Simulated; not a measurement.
# K2Ge2Al2O7, a composed functional: a self-consistent calculation at fixed positions

Program: an electronic-structure code (development build), plane waves with its own PAW datasets. The cell is a known structure type with other elements put in, then strained and with its atoms displaced. It was generated, and needn't be a real material.

## Input

Lengths are in Å, energies in eV and positions fractional. Keys for the starting density, mixing and convergence are left out.

```yaml
crystal:
  lattice:
    - [5.497673, 0.106836, -0.083966]
    - [-2.656314, 4.739028, 0.110081]
    - [-0.11993, 0.112312, 7.948888]
  atoms:
    - { symbol: K, position: [0.351415, 0.666599, 0.576017] }
    - { symbol: K, position: [0.66629, 0.33909, 0.439328] }
    - { symbol: Ge, position: [0.303902, 0.621622, 0.144196] }
    - { symbol: Ge, position: [0.654593, 0.319053, 0.840946] }
    - { symbol: Al, position: [0.005445, 0.999358, 0.224713] }
    - { symbol: Al, position: [0.035269, 0.026099, 0.792905] }
    - { symbol: O, position: [0.157346, 0.811706, 0.298344] }
    - { symbol: O, position: [0.205212, 0.373765, 0.285623] }
    - { symbol: O, position: [0.655389, 0.838792, 0.273544] }
    - { symbol: O, position: [0.850593, 0.157844, 0.68534] }
    - { symbol: O, position: [0.35404, 0.183563, 0.68895] }
    - { symbol: O, position: [0.847807, 0.61925, 0.72465] }
    - { symbol: O, position: [0.010027, 0.993951, 0.999687] }
kpoints:
  mp_grid: { grid: [4, 4, 3], shift: [0.5, 0.5, 0.0] }
magnetization:
  spin_polarized: false
scf:
  occupations: { method: fermi_dirac }
  lower_state_search: "off"
hamiltonian:
  pseudopotentials: { kind: paw }
  xc: { exchange: r2scan, correlation: pbe }
basis:
  ecutwfc: 500
```

## Result

- Free energy: -16757.1187 eV per cell, -1289.0091 eV per atom (its zero depends on the PAW datasets)
- Energy extrapolated to zero smearing: -16757.0031 eV per cell
- Valence electrons: 94
- k-points at the start of the run: 24
- Spin: not polarised

Electrons near each atom are the smooth valence density's integral over a sphere (radii in Å: K 1.40, Ge 1.40, Al 1.40, O 0.95). The spheres may overlap, only waves up to 11 Å⁻¹ are summed, and the values aren't ionic charges.

| Atom | Electrons |
|---|---|
| K 1 | 7.87 |
| K 2 | 7.90 |
| Ge 3 | 13.85 |
| Ge 4 | 13.57 |
| Al 5 | 4.36 |
| Al 6 | 4.53 |
| O 7 | 5.78 |
| O 8 | 5.94 |
| O 9 | 5.73 |
| O 10 | 5.75 |
| O 11 | 5.79 |
| O 12 | 5.78 |
| O 13 | 5.86 |

Long-wave Fourier components of the smooth valence density, as its integral over the cell times exp(-iG·r), in electrons:

| h k l | d, Å | Re | Im |
|---|---|---|---|
| 0 0 1 | 7.944 | -2.19 | 0.85 |
| 1 0 0 | 4.848 | -5.05 | -2.37 |
| 0 1 0 | 4.788 | -9.51 | -2.37 |
| 1 -1 0 | 4.686 | -5.14 | 0.30 |
| 1 0 -1 | 4.162 | 25.7 | -0.20 |
| 0 1 1 | 4.155 | 23.6 | 3.17 |
| 1 0 1 | 4.115 | -15.0 | -2.73 |
| 1 -1 -1 | 4.110 | -16.3 | 2.40 |
| 0 1 -1 | 4.049 | -17.5 | -0.58 |
| 0 0 2 | 3.972 | -21.7 | -3.53 |
| 1 -1 1 | 3.966 | 25.3 | -0.95 |
| 0 1 2 | 3.102 | 17.2 | 1.71 |
| 1 -1 -2 | 3.093 | -20.4 | 1.18 |
| 1 0 -2 | 3.092 | 18.1 | 0.10 |

This state isn't known to be the ground state.
